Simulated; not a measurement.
# RhCe2Rb8, a composed functional: a self-consistent calculation at fixed positions

Program: an electronic-structure code (development build), plane waves with its own PAW datasets. The cell is a known structure type with other elements put in, at an estimated volume. It was generated, and needn't be a real material.

## Input

Lengths are in Å, energies in eV and positions fractional. Keys for the starting density, mixing and convergence are left out.

```yaml
crystal:
  lattice:
    - [5.320668, 0.0, 0.0]
    - [0.0, 5.320668, 0.0]
    - [0.0, 0.0, 13.962336]
  atoms:
    - { symbol: Rh, position: [0.0, 0.0, 0.0] }
    - { symbol: Ce, position: [0.0, 0.0, 0.30704] }
    - { symbol: Ce, position: [0.0, 0.0, 0.69296] }
    - { symbol: Rb, position: [0.5, 0.0, 0.5] }
    - { symbol: Rb, position: [0.0, 0.5, 0.5] }
    - { symbol: Rb, position: [0.5, 0.0, 0.11944] }
    - { symbol: Rb, position: [0.0, 0.5, 0.11944] }
    - { symbol: Rb, position: [0.5, 0.0, 0.88056] }
    - { symbol: Rb, position: [0.0, 0.5, 0.88056] }
    - { symbol: Rb, position: [0.5, 0.5, 0.30563] }
    - { symbol: Rb, position: [0.5, 0.5, 0.69437] }
kpoints:
  mp_grid: { grid: [4, 4, 2], shift: [0.5, 0.5, 0.5] }
magnetization:
  spin_polarized: false
scf:
  occupations: { method: methfessel_paxton, width: 0.1481 }
  lower_state_search: "off"
hamiltonian:
  pseudopotentials: { kind: paw }
  xc: { exchange: rpbe, correlation: lyp }
basis:
  ecutwfc: 420
```

## Result

- Free energy: -45742.0636 eV per cell, -4158.3694 eV per atom (its zero depends on the PAW datasets)
- Energy extrapolated to zero smearing: -45742.0641 eV per cell
- Valence electrons: 113
- k-points at the start of the run: 3
- Spin: not polarised

Electrons near each atom are the smooth valence density's integral over a sphere (radii in Å: Rh 1.40, Ce 1.40, Rb 1.40). The spheres may overlap, only waves up to 11 Å⁻¹ are summed, and the values aren't ionic charges.

| Atom | Electrons |
|---|---|
| Rh 1 | 16.18 |
| Ce 2 | 9.40 |
| Ce 3 | 9.40 |
| Rb 4 | 7.54 |
| Rb 5 | 7.54 |
| Rb 6 | 7.56 |
| Rb 7 | 7.56 |
| Rb 8 | 7.56 |
| Rb 9 | 7.56 |
| Rb 10 | 7.54 |
| Rb 11 | 7.54 |

Long-wave Fourier components of the smooth valence density, as its integral over the cell times exp(-iG·r), in electrons:

| h k l | d, Å | Re | Im |
|---|---|---|---|
| 0 0 1 | 13.962 | 10.7 | 0.00 |
| 0 0 2 | 6.981 | 6.53 | 0.00 |
| 0 1 0 | 5.321 | 18.8 | 0.00 |
| 1 0 0 | 5.321 | 18.8 | 0.00 |
| 0 1 1 | 4.972 | 13.2 | 0.00 |
| 0 1 -1 | 4.972 | 13.2 | 0.00 |
| 1 0 1 | 4.972 | 13.2 | 0.00 |
| 1 0 -1 | 4.972 | 13.2 | 0.00 |
| 0 0 3 | 4.654 | 11.0 | 0.00 |
| 0 1 2 | 4.232 | 11.8 | 0.00 |
| 0 1 -2 | 4.232 | 11.8 | 0.00 |
| 1 0 2 | 4.232 | 11.8 | 0.00 |
| 1 0 -2 | 4.232 | 11.8 | 0.00 |
| 1 1 0 | 3.762 | 3.74 | 0.00 |

This state isn't known to be the ground state.
